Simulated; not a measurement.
# Nb6Bi2, PBE0: a self-consistent calculation at fixed positions

Program: an electronic-structure code (development build), plane waves with its own PAW datasets. The cell is a known structure type with other elements put in, then strained and with its atoms displaced. It was generated, and needn't be a real material.

## Input

Lengths are in Å, energies in eV and positions fractional. Keys for the starting density, mixing and convergence are left out.

```yaml
crystal:
  lattice:
    - [5.324582, -0.028874, -0.025915]
    - [-0.028874, 5.416678, -0.025087]
    - [-0.025915, -0.025087, 5.462446]
  atoms:
    - { symbol: Nb, position: [0.264662, 0.000253, 0.509791] }
    - { symbol: Nb, position: [0.496121, 0.734441, 0.005208] }
    - { symbol: Nb, position: [0.757029, 0.016977, 0.499293] }
    - { symbol: Nb, position: [0.520077, 0.252114, 0.001762] }
    - { symbol: Nb, position: [0.999372, 0.507669, 0.762833] }
    - { symbol: Nb, position: [0.985297, 0.499497, 0.258821] }
    - { symbol: Bi, position: [0.998876, 0.999142, 0.986803] }
    - { symbol: Bi, position: [0.482776, 0.500719, 0.504728] }
kpoints:
  mp_grid: { grid: [2, 2, 2], shift: [0, 0, 0] }
magnetization:
  spin_polarized: false
scf:
  occupations: { method: fermi_dirac }
hamiltonian:
  pseudopotentials: { kind: paw }
  xc: pbe0
basis:
  ecutwfc: 420
```

## Result

The hybrid ran on the mesh above. Its free energy and density were then corrected to a 4×4×4 mesh, by adding the change that a PBE run showed between the two meshes.

- Free energy: -52118.1921 eV per cell, -6514.7740 eV per atom (its zero depends on the PAW datasets)
- Valence electrons: 108
- k-points at the start of the run: 8
- Spin: not polarised

Electrons near each atom are the smooth valence density's integral over a sphere (radii in Å: Nb 1.40, Bi 1.40). The spheres may overlap, only waves up to 11 Å⁻¹ are summed, and the values aren't ionic charges.

| Atom | Electrons |
|---|---|
| Nb 1 | 11.36 |
| Nb 2 | 11.35 |
| Nb 3 | 11.36 |
| Nb 4 | 11.36 |
| Nb 5 | 11.35 |
| Nb 6 | 11.32 |
| Bi 7 | 13.10 |
| Bi 8 | 13.11 |

Long-wave Fourier components of the smooth valence density, as the integral over the cell of the density times exp(-iG·r), in electrons:

| h k l | d, Å | Re | Im |
|---|---|---|---|
| 0 0 1 | 5.462 | 0.26 | 1.48 |
| 0 1 0 | 5.416 | -1.23 | -0.59 |
| 1 0 0 | 5.324 | -0.41 | 0.91 |
| 0 1 -1 | 3.864 | 1.66 | -0.15 |
| 1 0 -1 | 3.831 | 1.80 | 1.05 |
| 0 1 1 | 3.828 | 1.11 | 2.01 |
| 1 -1 0 | 3.818 | 0.85 | -0.05 |
| 1 0 1 | 3.794 | 4.51 | 2.79 |
| 1 1 0 | 3.776 | 5.25 | 0.62 |
| 1 -1 -1 | 3.130 | 0.35 | -1.82 |
| 1 -1 1 | 3.128 | 1.01 | -0.06 |
| 1 1 -1 | 3.126 | 2.03 | -1.50 |
| 1 1 1 | 3.087 | 0.60 | 0.17 |
| 0 0 2 | 2.731 | 26.3 | 1.14 |

This state isn't known to be the ground state.
